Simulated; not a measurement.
# Na2O2HgSb, r2SCAN with spin-orbit coupling: a self-consistent calculation at fixed positions

Program: an electronic-structure code (development build), plane waves with its own PAW datasets. The cell is a crystal's, with a point defect. It was generated, and needn't be a real material.

## Input

Lengths are in Å, energies in eV and positions fractional. Keys for the starting density, mixing and convergence are left out.

```yaml
crystal:
  lattice:
    - [-0.050032, 3.788355, 0.03387]
    - [3.702431, -0.050032, 0.05719]
    - [1.714769, 1.803168, -7.66497]
  atoms:
    - { symbol: Na, position: [0.327631, 0.320289, 0.356757] }
    - { symbol: Na, position: [0.674286, 0.690868, 0.662127] }
    - { symbol: O, position: [0.165566, 0.147335, 0.706342] }
    - { symbol: O, position: [0.862132, 0.845282, 0.306438] }
    - { symbol: Hg, position: [0.999819, 0.993651, 0.998893] }
    - { symbol: Sb, position: [0.586251, 0.45236, 0.018923] }
kpoints:
  mp_grid: { grid: [5, 5, 3], shift: [0.0, 0.5, 0.5] }
magnetization:
  noncollinear: true
  spin_orbit: true
scf:
  occupations: { method: fermi_dirac }
hamiltonian:
  pseudopotentials: { kind: paw_fr }
  xc: r2scan
basis:
  ecutwfc: 500
```

## Result

- Free energy: -24400.2727 eV per cell, -4066.7121 eV per atom (its zero depends on the PAW datasets)
- Energy extrapolated to zero smearing: -24400.1903 eV per cell
- Valence electrons: 65
- k-points at the start of the run: 38
- Spin: spinor wavefunctions, with every site's spin moment under 0.01 μB

Electrons near each atom are the smooth valence density's integral over a sphere (radii in Å: Na 1.40, O 0.95, Hg 1.40, Sb 1.40). The spheres may overlap, only waves up to 11 Å⁻¹ are summed, and the values aren't ionic charges.

| Atom | Electrons |
|---|---|
| Na 1 | 8.30 |
| Na 2 | 8.26 |
| O 3 | 5.46 |
| O 4 | 5.43 |
| Hg 5 | 18.98 |
| Sb 6 | 13.48 |

Long-wave Fourier components of the smooth valence density, as its integral over the cell times exp(-iG·r), in electrons:

| h k l | d, Å | Re | Im |
|---|---|---|---|
| 0 0 1 | 7.707 | 18.6 | -0.77 |
| 0 0 2 | 3.853 | 11.6 | -1.05 |
| 1 0 0 | 3.693 | 4.73 | 4.86 |
| 1 0 1 | 3.662 | 5.59 | 6.11 |
| 0 1 0 | 3.623 | 4.67 | -2.12 |
| 0 1 1 | 3.574 | 2.61 | -0.55 |
| 1 0 -1 | 3.075 | 9.03 | 4.78 |
| 0 1 -1 | 3.047 | 8.85 | -3.48 |
| 1 0 2 | 3.022 | 10.8 | 6.29 |
| 0 1 2 | 2.960 | 8.12 | -1.43 |
| 1 -1 0 | 2.683 | 37.4 | -6.89 |
| 1 1 1 | 2.611 | 38.6 | -4.28 |
| 0 0 3 | 2.569 | 36.5 | -5.40 |
| 1 -1 1 | 2.541 | 4.81 | -5.95 |

A later search on this cell and these settings reached a state 35 meV per atom lower, so the state above isn't the ground state.
